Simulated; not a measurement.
# Br2Gd2C, PBE: a self-consistent calculation at fixed positions

Program: an electronic-structure code (development build), plane waves with its own PAW datasets. The cell is a known structure type with other elements put in, at an estimated volume. It was generated, and needn't be a real material.

## Input

Lengths are in Å, energies in eV and positions fractional. Keys for the starting density, mixing and convergence are left out.

```yaml
crystal:
  lattice:
    - [1.928211, 3.339755, 0.0]
    - [-1.928211, 3.339755, 0.0]
    - [0.0, 0.0, 9.693366]
  atoms:
    - { symbol: Br, position: [0.3333, 0.3334, 0.8343] }
    - { symbol: Br, position: [0.6667, 0.6666, 0.1657] }
    - { symbol: Gd, position: [0.3333, 0.3334, 0.35475] }
    - { symbol: Gd, position: [0.6667, 0.6666, 0.64525] }
    - { symbol: C, position: [0.0, 0.0, 0.5] }
kpoints:
  mp_grid: { grid: [5, 5, 2], shift: [0.0, 0.0, 0.5] }
magnetization:
  spin_polarized: false
scf:
  occupations: { method: fermi_dirac, width: 0.0722 }
  lower_state_search: "off"
hamiltonian:
  pseudopotentials: { kind: paw }
  xc: pbe
basis:
  ecutwfc: 420
```

## Result

- Free energy: -24472.8259 eV per cell, -4894.5652 eV per atom (its zero depends on the PAW datasets)
- Energy extrapolated to zero smearing: -24472.2844 eV per cell
- Valence electrons: 54
- k-points at the start of the run: 15
- Spin: not polarised

Electrons near each atom are the smooth valence density's integral over a sphere (radii in Å: Br 1.40, Gd 1.40, C 1.06). The spheres may overlap, only waves up to 11 Å⁻¹ are summed, and the values aren't ionic charges.

| Atom | Electrons |
|---|---|
| Br 1 | 6.15 |
| Br 2 | 6.15 |
| Gd 3 | 15.84 |
| Gd 4 | 15.84 |
| C 5 | 3.50 |

Long-wave Fourier components of the smooth valence density, as its integral over the cell times exp(-iG·r), in electrons:

| h k l | d, Å | Re | Im |
|---|---|---|---|
| 0 0 1 | 9.693 | -18.0 | 0.00 |
| 0 0 2 | 4.847 | -8.48 | 0.00 |
| 0 1 0 | 3.340 | -12.2 | 0.00 |
| 1 1 0 | 3.340 | -12.1 | 0.00 |
| 1 0 0 | 3.340 | -12.1 | 0.00 |
| 0 0 3 | 3.231 | 11.4 | 0.00 |
| 0 1 1 | 3.158 | -7.72 | 0.00 |
| 0 1 -1 | 3.158 | 12.9 | 0.00 |
| 1 1 1 | 3.158 | 12.9 | 0.00 |
| 1 1 -1 | 3.158 | -7.73 | 0.00 |
| 1 0 1 | 3.158 | -7.73 | 0.00 |
| 1 0 -1 | 3.158 | 12.9 | 0.00 |
| 0 1 2 | 2.750 | 25.8 | 0.00 |
| 0 1 -2 | 2.750 | -14.1 | 0.00 |

This state isn't known to be the ground state.
